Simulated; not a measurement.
# YO6MoBa2, r2SCAN0: a self-consistent calculation at fixed positions

Program: an electronic-structure code (development build), plane waves with its own PAW datasets. The cell is a known structure type with other elements put in, at an estimated volume. It was generated, and needn't be a real material.

## Input

Lengths are in Å, energies in eV and positions fractional. Keys for the starting density, mixing and convergence are left out.

```yaml
crystal:
  lattice:
    - [0.0, 5.89198, 0.0]
    - [5.89198, 0.0, 0.0]
    - [2.94599, 2.94599, -4.180922]
  atoms:
    - { symbol: "Y", position: [0.5, 0.5, 0.0] }
    - { symbol: O, position: [0.232, 0.232, 0.536] }
    - { symbol: O, position: [0.768, 0.768, 0.464] }
    - { symbol: Mo, position: [0.0, 0.0, 0.0] }
    - { symbol: Ba, position: [0.75, 0.25, 0.5] }
    - { symbol: Ba, position: [0.25, 0.75, 0.5] }
    - { symbol: O, position: [0.2341, 0.2341, 0.0] }
    - { symbol: O, position: [0.2341, 0.7659, 0.0] }
    - { symbol: O, position: [0.7659, 0.7659, 0.0] }
    - { symbol: O, position: [0.7659, 0.2341, 0.0] }
kpoints:
  mp_grid: { grid: [2, 2, 3], shift: [0, 0, 0] }
magnetization:
  spin_polarized: false
scf:
  occupations: { method: fermi_dirac }
hamiltonian:
  pseudopotentials: { kind: paw }
  xc: r2scan0
basis:
  ecutwfc: 500
```

## Result

The hybrid ran on the mesh above. Its free energy and density were then corrected to a 4×4×4 mesh, by adding the change that an r2SCAN run showed between the two meshes.

- Free energy: -24178.5367 eV per cell, -2417.8537 eV per atom (its zero depends on the PAW datasets)
- Valence electrons: 81
- k-points at the start of the run: 6
- Spin: not polarised

Electrons near each atom are the smooth valence density's integral over a sphere (radii in Å: Y 1.40, O 0.95, Mo 1.40, Ba 1.40). The spheres may overlap, only waves up to 11 Å⁻¹ are summed, and the values aren't ionic charges.

| Atom | Electrons |
|---|---|
| Y 1 | 9.16 |
| O 2 | 5.79 |
| O 3 | 5.79 |
| Mo 4 | 13.49 |
| Ba 5 | 7.35 |
| Ba 6 | 7.35 |
| O 7 | 5.78 |
| O 8 | 5.79 |
| O 9 | 5.78 |
| O 10 | 5.79 |

Long-wave Fourier components of the smooth valence density, as the integral over the cell of the density times exp(-iG·r), in electrons:

| h k l | d, Å | Re | Im |
|---|---|---|---|
| 0 1 0 | 4.816 | 6.15 | 0.00 |
| 0 1 1 | 4.816 | 6.15 | 0.00 |
| 1 0 0 | 4.816 | 6.15 | 0.00 |
| 1 0 1 | 4.816 | 6.15 | 0.00 |
| 0 0 1 | 4.181 | 16.8 | 0.00 |
| 1 1 1 | 4.166 | 16.7 | 0.00 |
| 1 -1 0 | 4.166 | 16.8 | 0.00 |
| 1 1 0 | 2.951 | 10.4 | 0.00 |
| 1 1 2 | 2.951 | 10.4 | 0.00 |
| 1 -1 1 | 2.951 | 10.4 | 0.00 |
| 1 -1 -1 | 2.951 | 10.4 | 0.00 |
| 0 2 1 | 2.946 | 10.4 | 0.00 |
| 2 0 1 | 2.946 | 10.4 | 0.00 |
| 0 1 2 | 2.520 | 0.78 | 0.00 |

This state isn't known to be the ground state.
